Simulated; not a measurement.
# S4GeHgCu2, r2SCAN: a self-consistent calculation at fixed positions

Program: an electronic-structure code (development build), plane waves with its own PAW datasets. The cell is strained, with displaced atoms. It was generated, and needn't be a real material.

## Input

Lengths are in Å, energies in eV and positions fractional. Keys for the starting density, mixing and convergence are left out.

```yaml
crystal:
  lattice:
    - [0.016663, 5.807429, -0.168857]
    - [5.500506, 0.016663, 0.217363]
    - [2.549784, 3.074252, -5.197598]
  atoms:
    - { symbol: S, position: [0.344452, 0.402997, 0.791357] }
    - { symbol: S, position: [0.56289, 0.146903, 0.309884] }
    - { symbol: S, position: [0.873861, 0.832893, 0.779462] }
    - { symbol: S, position: [0.20063, 0.597478, 0.254112] }
    - { symbol: Ge, position: [0.462048, 0.538543, 0.999669] }
    - { symbol: Hg, position: [0.053636, 0.122885, 0.960437] }
    - { symbol: Cu, position: [0.805358, 0.261179, 0.474639] }
    - { symbol: Cu, position: [0.204318, 0.793888, 0.451266] }
kpoints:
  mp_grid: { grid: [4, 4, 4], shift: [0.0, 0.0, 0.0] }
magnetization:
  spin_polarized: true
  magnetic_field: 35.44
scf:
  occupations: { method: fermi_dirac, width: 0.0305 }
hamiltonian:
  pseudopotentials: { kind: paw }
  xc: r2scan
basis:
  ecutwfc: 500
```

## Result

- Free energy: -35011.2623 eV per cell, -4376.4078 eV per atom (its zero depends on the PAW datasets)
- Energy extrapolated to zero smearing: -35011.2622 eV per cell
- Valence electrons: 96
- k-points at the start of the run: 36
- Spin: collinear, with every site's spin moment under 0.01 μB

Electrons near each atom are the smooth valence density's integral over a sphere (radii in Å: S 1.32, Ge 1.40, Hg 1.40, Cu 1.40). The spheres may overlap, only waves up to 11 Å⁻¹ are summed, and the values aren't ionic charges.

| Atom | Electrons |
|---|---|
| S 1 | 6.58 |
| S 2 | 5.30 |
| S 3 | 5.40 |
| S 4 | 6.39 |
| Ge 5 | 13.95 |
| Hg 6 | 19.12 |
| Cu 7 | 18.28 |
| Cu 8 | 19.03 |

Long-wave Fourier components of the smooth valence density, as the integral over the cell of the density times exp(-iG·r), in electrons:

| h k l | d, Å | Re | Im |
|---|---|---|---|
| 0 0 1 | 5.203 | -4.98 | -3.79 |
| 1 0 1 | 5.201 | -8.53 | -4.60 |
| 0 1 0 | 5.022 | 1.38 | -8.99 |
| 1 0 0 | 4.940 | 12.5 | -11.5 |
| 0 1 1 | 4.702 | -1.73 | -4.27 |
| 1 1 1 | 4.005 | -10.4 | -13.4 |
| 1 -1 0 | 3.967 | -5.14 | 7.94 |
| 1 -1 1 | 3.317 | 46.6 | 34.2 |
| 1 1 0 | 3.199 | 43.7 | -6.21 |
| 1 1 2 | 3.149 | 43.3 | -10.8 |
| 1 0 2 | 3.059 | 15.4 | 5.54 |
| 0 1 -1 | 3.043 | -7.24 | -5.55 |
| 1 -1 -1 | 3.014 | 49.8 | -4.33 |
| 1 0 -1 | 2.900 | -3.76 | -9.48 |

This state isn't known to be the ground state.
